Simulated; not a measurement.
# Li6Pb2Rh2, PBE +U: a self-consistent calculation at fixed positions

Program: an electronic-structure code (development build), plane waves with its own PAW datasets. The cell is a known structure type with other elements put in, at an estimated volume. It was generated, and needn't be a real material.

## Input

Lengths are in Å, energies in eV and positions fractional. Keys for the starting density, mixing and convergence are left out.

```yaml
crystal:
  lattice:
    - [0.0, 6.18394285, 0.0]
    - [6.18394285, 0.0, 0.0]
    - [3.09197142, 3.09197142, -4.37289074]
  atoms:
    - { symbol: Li, position: [0.25, 0.2312, 0.5], spin: 0.0 }
    - { symbol: Li, position: [0.75, 0.7688, 0.5], spin: 0.0 }
    - { symbol: Li, position: [0.25941, 0.25941, 0.98118], spin: 0.0 }
    - { symbol: Li, position: [0.24059, 0.74059, 0.01882], spin: 0.0 }
    - { symbol: Li, position: [0.74059, 0.74059, 0.01882], spin: 0.0 }
    - { symbol: Li, position: [0.75941, 0.25941, 0.98118], spin: 0.0 }
    - { symbol: Pb, position: [0.25, 0.74967, 0.5], spin: 0.0 }
    - { symbol: Pb, position: [0.75, 0.25033, 0.5], spin: 0.0 }
    - { symbol: Rh, position: [0.0, 0.0, 0.0], spin: 1.0 }
    - { symbol: Rh, position: [0.5, 0.5, 0.0], spin: 1.0 }
kpoints:
  mp_grid: { grid: [4, 4, 4], shift: [0.0, 0.0, 0.0] }
magnetization:
  spin_polarized: true
scf:
  occupations: { method: gaussian, width: 0.0101 }
  lower_state_search: "off"
hamiltonian:
  pseudopotentials: { kind: paw }
  xc: pbe
  hubbard:
    projectors: all-electron-ortho-atomic
    sites: [{ species: Rh, l: d, u_eff: 0.59 }]
basis:
  ecutwfc: 420
```

## Result

- Free energy: -37843.8594 eV per cell, -3784.3859 eV per atom (its zero depends on the PAW datasets)
- Energy extrapolated to zero smearing: -37843.8590 eV per cell
- Valence electrons: 80
- k-points at the start of the run: 36 (the crystal's symmetry wasn't imposed)
- Spin: collinear
- Total spin moment of the cell: about 0.3 μB

Electrons near each atom are the smooth valence density's integral over a sphere (radii in Å: Li 1.40, Pb 1.40, Rh 1.40). The spheres may overlap, only waves up to 11 Å⁻¹ are summed, and the values aren't ionic charges. The spin moments are the program's own, from other spheres that don't overlap.

| Atom | Electrons | Spin moment, μB |
|---|---|---|
| Li 1 | 3.42 | 0.01 |
| Li 2 | 3.42 | 0.01 |
| Li 3 | 3.43 | 0.01 |
| Li 4 | 3.43 | 0.01 |
| Li 5 | 3.43 | 0.01 |
| Li 6 | 3.43 | 0.01 |
| Pb 7 | 11.94 | 0.01 |
| Pb 8 | 11.94 | 0.01 |
| Rh 9 | 16.43 | 0.00 |
| Rh 10 | 16.43 | 0.00 |

Long-wave Fourier components of the smooth valence density, as its integral over the cell times exp(-iG·r), in electrons:

| h k l | d, Å | Re | Im |
|---|---|---|---|
| 0 1 0 | 5.049 | -0.05 | 0.00 |
| 0 1 1 | 5.049 | 0.05 | 0.00 |
| 0 0 1 | 4.373 | 11.7 | 0.00 |
| 1 1 1 | 4.373 | 11.7 | 0.00 |
| 1 -1 0 | 4.373 | 11.7 | 0.00 |
| 1 1 0 | 3.092 | 33.8 | 0.00 |
| 1 -1 1 | 3.092 | 33.8 | 0.00 |
| 1 -1 -1 | 3.092 | 33.8 | 0.00 |
| 1 1 2 | 3.092 | 33.8 | 0.00 |
| 0 2 1 | 3.092 | 33.6 | 0.00 |
| 2 0 1 | 3.092 | 33.7 | 0.00 |
| 0 1 -1 | 2.637 | -1.58 | 0.00 |
| 0 1 2 | 2.637 | 1.58 | 0.00 |
| 1 2 1 | 2.637 | 0.85 | 0.00 |

This state isn't known to be the ground state.
